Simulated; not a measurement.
# ThAs, a composed functional: a self-consistent calculation at fixed positions

Program: an electronic-structure code (development build), plane waves with its own PAW datasets. The cell matches entry 9008741 of the Crystallography Open Database, at 0.992 times its volume per atom.

## Input

Lengths are in Å, energies in eV and positions fractional. Keys for the starting density, mixing and convergence are left out.

```yaml
crystal:
  lattice:
    - [0.0, 2.97834944, 2.97834944]
    - [2.97834944, 0.0, 2.97834944]
    - [2.97834944, 2.97834944, 0.0]
  atoms:
    - { symbol: Th, position: [0.0, 0.0, 0.0] }
    - { symbol: As, position: [0.5, 0.5, 0.5] }
kpoints:
  mp_grid: { grid: [5, 5, 5], shift: [0.0, 0.0, 0.0] }
magnetization:
  spin_polarized: false
scf:
  occupations: { method: fermi_dirac, width: 0.0132 }
  lower_state_search: "off"
hamiltonian:
  pseudopotentials: { kind: paw }
  xc:
    exchange: { pbe: { weight: 1.0, kappa: 0.684, mu: 0.2445 } }
    correlation: pbe
basis:
  ecutwfc: 420
```

## Result

- Free energy: -18143.8801 eV per cell, -9071.9400 eV per atom (its zero depends on the PAW datasets)
- Energy extrapolated to zero smearing: -18143.8785 eV per cell
- Valence electrons: 27
- k-points at the start of the run: 10
- Spin: not polarised

Electrons near each atom are the smooth valence density's integral over a sphere (radii in Å: Th 1.40, As 1.40). The spheres may overlap, only waves up to 11 Å⁻¹ are summed, and the values aren't ionic charges.

| Atom | Electrons |
|---|---|
| Th 1 | 8.55 |
| As 2 | 14.38 |

Long-wave Fourier components of the smooth valence density, as its integral over the cell times exp(-iG·r), in electrons:

| h k l | d, Å | Re | Im |
|---|---|---|---|
| 0 0 1 | 3.439 | -6.14 | 0.00 |
| 0 1 0 | 3.439 | -6.14 | 0.00 |
| 1 0 0 | 3.439 | -6.14 | 0.00 |
| 1 1 1 | 3.439 | -6.14 | 0.00 |
| 0 1 1 | 2.978 | 13.8 | 0.00 |
| 1 0 1 | 2.978 | 13.8 | 0.00 |
| 1 1 0 | 2.978 | 13.8 | 0.00 |
| 1 -1 0 | 2.106 | 8.86 | 0.00 |
| 0 1 -1 | 2.106 | 8.86 | 0.00 |
| 1 0 -1 | 2.106 | 8.86 | 0.00 |
| 1 2 1 | 2.106 | 8.86 | 0.00 |
| 2 1 1 | 2.106 | 8.86 | 0.00 |
| 1 1 2 | 2.106 | 8.86 | 0.00 |
| 0 2 1 | 1.796 | -5.78 | 0.00 |

This state isn't known to be the ground state.
